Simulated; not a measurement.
# Ir4Sb4S4, a composed functional: a self-consistent calculation at fixed positions

Program: an electronic-structure code (development build), plane waves with its own PAW datasets. The cell matches entry 9001248 of the Crystallography Open Database, at 1.009 times its volume per atom.

## Input

Lengths are in Å, energies in eV and positions fractional. Keys for the starting density, mixing and convergence are left out.

```yaml
crystal:
  lattice:
    - [6.042779, 0.0, 0.0]
    - [0.0, 6.042779, 0.0]
    - [0.0, 0.0, 6.042779]
  atoms:
    - { symbol: Ir, position: [0.9933, 0.2612, 0.0022] }
    - { symbol: Ir, position: [0.0067, 0.7388, 0.5022] }
    - { symbol: Ir, position: [0.5067, 0.2612, 0.5022] }
    - { symbol: Ir, position: [0.4933, 0.7388, 0.0022] }
    - { symbol: Sb, position: [0.3776, 0.6276, 0.3776] }
    - { symbol: Sb, position: [0.6224, 0.3724, 0.8776] }
    - { symbol: Sb, position: [0.1224, 0.6276, 0.8776] }
    - { symbol: Sb, position: [0.8776, 0.3724, 0.3776] }
    - { symbol: S, position: [0.6224, 0.8724, 0.6224] }
    - { symbol: S, position: [0.3776, 0.1276, 0.1224] }
    - { symbol: S, position: [0.8776, 0.8724, 0.1224] }
    - { symbol: S, position: [0.1224, 0.1276, 0.6224] }
kpoints:
  mp_grid: { grid: [3, 3, 3], shift: [0.0, 0.0, 0.0] }
magnetization:
  spin_polarized: false
scf:
  occupations: { method: gaussian, width: 0.0203 }
  lower_state_search: "off"
hamiltonian:
  pseudopotentials: { kind: paw }
  xc: { exchange: r2scan, correlation: pbe }
basis:
  ecutwfc: 500
```

## Result

- Free energy: -77411.4700 eV per cell, -6450.9558 eV per atom (its zero depends on the PAW datasets)
- Energy extrapolated to zero smearing: -77411.4700 eV per cell
- Valence electrons: 152
- k-points at the start of the run: 8
- Spin: not polarised

Electrons near each atom are the smooth valence density's integral over a sphere (radii in Å: Ir 1.40, Sb 1.40, S 1.32). The spheres may overlap, only waves up to 11 Å⁻¹ are summed, and the values aren't ionic charges.

| Atom | Electrons |
|---|---|
| Ir 1 | 16.32 |
| Ir 2 | 16.32 |
| Ir 3 | 16.32 |
| Ir 4 | 16.32 |
| Sb 5 | 13.49 |
| Sb 6 | 13.49 |
| Sb 7 | 13.49 |
| Sb 8 | 13.49 |
| S 9 | 5.41 |
| S 10 | 5.41 |
| S 11 | 5.41 |
| S 12 | 5.41 |

Long-wave Fourier components of the smooth valence density, as its integral over the cell times exp(-iG·r), in electrons:

| h k l | d, Å | Re | Im |
|---|---|---|---|
| 0 1 0 | 6.043 | -26.3 | 0.00 |
| 1 1 0 | 4.273 | 16.7 | 0.00 |
| 1 -1 0 | 4.273 | -16.7 | 0.00 |
| 1 1 1 | 3.489 | -10.3 | -25.9 |
| 1 1 -1 | 3.489 | 10.3 | -25.9 |
| 1 -1 1 | 3.489 | 10.3 | 25.9 |
| 1 -1 -1 | 3.489 | -10.3 | 25.9 |
| 0 0 2 | 3.021 | 41.9 | 23.8 |
| 0 2 0 | 3.021 | -41.3 | 0.00 |
| 2 0 0 | 3.021 | 41.7 | 0.00 |
| 0 1 2 | 2.702 | -3.47 | -28.2 |
| 0 1 -2 | 2.702 | -3.47 | 28.2 |
| 1 2 0 | 2.702 | -28.6 | 0.00 |
| 1 -2 0 | 2.702 | 28.6 | 0.00 |

This state isn't known to be the ground state.
